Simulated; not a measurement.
# Ca2Pt4, a composed functional: a self-consistent calculation at fixed positions

Program: an electronic-structure code (development build), plane waves with its own PAW datasets. The cell is a known structure type with other elements put in, at an estimated volume. It was generated, and needn't be a real material.

## Input

Lengths are in Å, energies in eV and positions fractional. Keys for the starting density, mixing and convergence are left out.

```yaml
crystal:
  lattice:
    - [4.099266, 0.0, 0.0]
    - [2.049633, -7.448411, 0.0]
    - [0.0, 0.0, -4.025694]
  atoms:
    - { symbol: Ca, position: [0.0974, 0.8052, 0.75] }
    - { symbol: Ca, position: [0.9026, 0.1948, 0.25] }
    - { symbol: Pt, position: [0.4342, 0.1316, 0.75] }
    - { symbol: Pt, position: [0.5658, 0.8684, 0.25] }
    - { symbol: Pt, position: [0.7449, 0.5102, 0.75] }
    - { symbol: Pt, position: [0.2551, 0.4898, 0.25] }
kpoints:
  mp_grid: { grid: [5, 3, 5], shift: [0.0, 0.0, 0.0] }
magnetization:
  spin_polarized: false
scf:
  occupations: { method: cold, width: 0.1602 }
  lower_state_search: "off"
hamiltonian:
  pseudopotentials: { kind: paw }
  xc: { exchange: r2scan, correlation: pbesol }
basis:
  ecutwfc: 500
```

## Result

- Free energy: -53854.5539 eV per cell, -8975.7590 eV per atom (its zero depends on the PAW datasets)
- Energy extrapolated to zero smearing: -53854.5586 eV per cell
- Valence electrons: 92
- k-points at the start of the run: 24
- Spin: not polarised

Electrons near each atom are the smooth valence density's integral over a sphere (radii in Å: Ca 1.40, Pt 1.40). The spheres may overlap, only waves up to 11 Å⁻¹ are summed, and the values aren't ionic charges.

| Atom | Electrons |
|---|---|
| Ca 1 | 8.58 |
| Ca 2 | 8.58 |
| Pt 3 | 16.96 |
| Pt 4 | 16.96 |
| Pt 5 | 16.83 |
| Pt 6 | 16.83 |

Long-wave Fourier components of the smooth valence density, as its integral over the cell times exp(-iG·r), in electrons:

| h k l | d, Å | Re | Im |
|---|---|---|---|
| 0 1 0 | 7.448 | -4.62 | 0.00 |
| 1 0 0 | 3.952 | -14.3 | 0.00 |
| 1 1 0 | 3.952 | -14.3 | 0.00 |
| 0 2 0 | 3.724 | 13.3 | 0.00 |
| 0 1 1 | 3.542 | 4.77 | 0.00 |
| 0 1 -1 | 3.542 | -4.77 | 0.00 |
| 1 2 0 | 3.161 | -8.41 | 0.00 |
| 1 -1 0 | 3.161 | -8.41 | 0.00 |
| 1 0 1 | 2.820 | -6.16 | 0.00 |
| 1 0 -1 | 2.820 | 6.16 | 0.00 |
| 1 1 1 | 2.820 | 6.16 | 0.00 |
| 1 1 -1 | 2.820 | -6.16 | 0.00 |
| 0 2 1 | 2.734 | 15.8 | 0.00 |
| 0 2 -1 | 2.734 | -15.8 | 0.00 |

This state isn't known to be the ground state.
